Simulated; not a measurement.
# Cl4Sm, a composed functional: a self-consistent calculation at fixed positions

Program: an electronic-structure code (development build), plane waves with its own PAW datasets. The cell is a known structure type with other elements put in, then strained and with its atoms displaced. It was generated, and needn't be a real material.

## Input

Lengths are in Å, energies in eV and positions fractional. Keys for the starting density, mixing and convergence are left out.

```yaml
crystal:
  lattice:
    - [-0.003238, 4.828543, 0.013126]
    - [4.79124, -0.003238, 0.00609]
    - [2.386568, 2.396631, -5.810696]
  atoms:
    - { symbol: Cl, position: [0.297666, 0.384301, 0.253999] }
    - { symbol: Cl, position: [0.638378, 0.697529, 0.722339] }
    - { symbol: Cl, position: [0.761781, 0.208992, 0.478209] }
    - { symbol: Cl, position: [0.260431, 0.786127, 0.449378] }
    - { symbol: Sm, position: [0.95047, 0.995311, 0.038155] }
kpoints:
  mp_grid: { grid: [4, 4, 3], shift: [0.0, 0.0, 0.5] }
magnetization:
  spin_polarized: false
scf:
  occupations: { method: fermi_dirac }
  lower_state_search: "off"
hamiltonian:
  pseudopotentials: { kind: paw }
  xc: { exchange: { pbe: 0.11, rpw86: 0.89 }, correlation: pbe }
basis:
  ecutwfc: 420
```

## Result

- Free energy: -12669.7787 eV per cell, -2533.9557 eV per atom (its zero depends on the PAW datasets)
- Energy extrapolated to zero smearing: -12669.4918 eV per cell
- Valence electrons: 44
- k-points at the start of the run: 26
- Spin: not polarised

Electrons near each atom are the smooth valence density's integral over a sphere (radii in Å: Cl 1.28, Sm 1.40). The spheres may overlap, only waves up to 11 Å⁻¹ are summed, and the values aren't ionic charges.

| Atom | Electrons |
|---|---|
| Cl 1 | 6.13 |
| Cl 2 | 6.13 |
| Cl 3 | 6.16 |
| Cl 4 | 6.16 |
| Sm 5 | 13.44 |

Long-wave Fourier components of the smooth valence density, as its integral over the cell times exp(-iG·r), in electrons:

| h k l | d, Å | Re | Im |
|---|---|---|---|
| 0 0 1 | 5.820 | -0.15 | -5.84 |
| 1 0 0 | 4.469 | 5.93 | 2.42 |
| 1 0 1 | 4.451 | 2.18 | -1.60 |
| 0 1 0 | 4.435 | 8.24 | 1.96 |
| 0 1 1 | 4.427 | 1.78 | -1.42 |
| 1 -1 0 | 3.403 | 8.69 | 6.96 |
| 1 1 1 | 3.399 | 9.16 | -0.29 |
| 1 0 -1 | 3.033 | 14.6 | 5.24 |
| 0 1 -1 | 3.019 | 12.1 | 0.94 |
| 1 0 2 | 3.017 | 14.0 | 0.41 |
| 0 1 2 | 3.012 | 13.0 | -4.07 |
| 1 1 0 | 2.942 | 11.7 | 2.65 |
| 1 -1 -1 | 2.941 | 12.7 | 1.83 |
| 1 -1 1 | 2.935 | 14.9 | 1.37 |

A later search on this cell and these settings reached a state 1.2 meV per atom lower, so the state above isn't the ground state.
